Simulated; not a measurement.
# ReO6Sr2Zn, PBE: a self-consistent calculation at fixed positions

Program: an electronic-structure code (development build), plane waves with its own PAW datasets. The cell is strained, with displaced atoms. It was generated, and needn't be a real material.

## Input

Lengths are in Å, energies in eV and positions fractional. Keys for the starting density, mixing and convergence are left out.

```yaml
crystal:
  lattice:
    - [-0.081001, 5.660361, 0.104205]
    - [5.507837, -0.081001, 0.045311]
    - [2.680907, 2.714911, -3.909312]
  atoms:
    - { symbol: Re, position: [0.494353, 0.496945, 0.986466] }
    - { symbol: O, position: [0.278313, 0.300564, 0.447135] }
    - { symbol: O, position: [0.780686, 0.777758, 0.487175] }
    - { symbol: O, position: [0.218192, 0.326298, 0.982669] }
    - { symbol: O, position: [0.321837, 0.802826, 0.97785] }
    - { symbol: O, position: [0.803854, 0.702854, 0.999934] }
    - { symbol: O, position: [0.748497, 0.258545, 0.944175] }
    - { symbol: Sr, position: [0.755421, 0.267128, 0.492834] }
    - { symbol: Sr, position: [0.281753, 0.781397, 0.444822] }
    - { symbol: Zn, position: [0.017618, 0.004199, 0.013655] }
kpoints:
  mp_grid: { grid: [4, 4, 5], shift: [0.0, 0.0, 0.0] }
magnetization:
  spin_polarized: false
scf:
  occupations: { method: fermi_dirac }
  lower_state_search: "off"
hamiltonian:
  pseudopotentials: { kind: paw }
  xc: pbe
basis:
  ecutwfc: 420
```

## Result

- Free energy: -24685.7037 eV per cell, -2468.5704 eV per atom (its zero depends on the PAW datasets)
- Energy extrapolated to zero smearing: -24685.6128 eV per cell
- Valence electrons: 83
- k-points at the start of the run: 42
- Spin: not polarised

Electrons near each atom are the smooth valence density's integral over a sphere (radii in Å: Re 1.40, O 0.95, Sr 1.40, Zn 1.40). The spheres may overlap, only waves up to 11 Å⁻¹ are summed, and the values aren't ionic charges.

| Atom | Electrons |
|---|---|
| Re 1 | 14.60 |
| O 2 | 5.75 |
| O 3 | 5.73 |
| O 4 | 5.81 |
| O 5 | 5.74 |
| O 6 | 5.66 |
| O 7 | 5.70 |
| Sr 8 | 8.11 |
| Sr 9 | 8.08 |
| Zn 10 | 11.88 |

Long-wave Fourier components of the smooth valence density, as its integral over the cell times exp(-iG·r), in electrons:

| h k l | d, Å | Re | Im |
|---|---|---|---|
| 1 0 0 | 4.695 | -1.75 | -0.85 |
| 0 1 0 | 4.565 | -3.75 | -0.14 |
| 1 0 1 | 4.531 | -3.60 | -3.43 |
| 0 1 1 | 4.493 | -1.05 | -1.79 |
| 1 -1 0 | 4.004 | 15.4 | -0.05 |
| 0 0 1 | 3.982 | 18.0 | -1.36 |
| 1 1 1 | 3.888 | 15.8 | -2.54 |
| 1 -1 -1 | 2.844 | 14.3 | 1.52 |
| 1 1 0 | 2.836 | 14.9 | -1.20 |
| 2 0 1 | 2.828 | 18.0 | -0.94 |
| 1 -1 1 | 2.804 | 13.7 | -2.29 |
| 0 2 1 | 2.753 | 17.4 | -1.58 |
| 1 1 2 | 2.731 | 13.0 | 1.32 |
| 2 -1 0 | 2.443 | 11.0 | -2.84 |

This state isn't known to be the ground state.
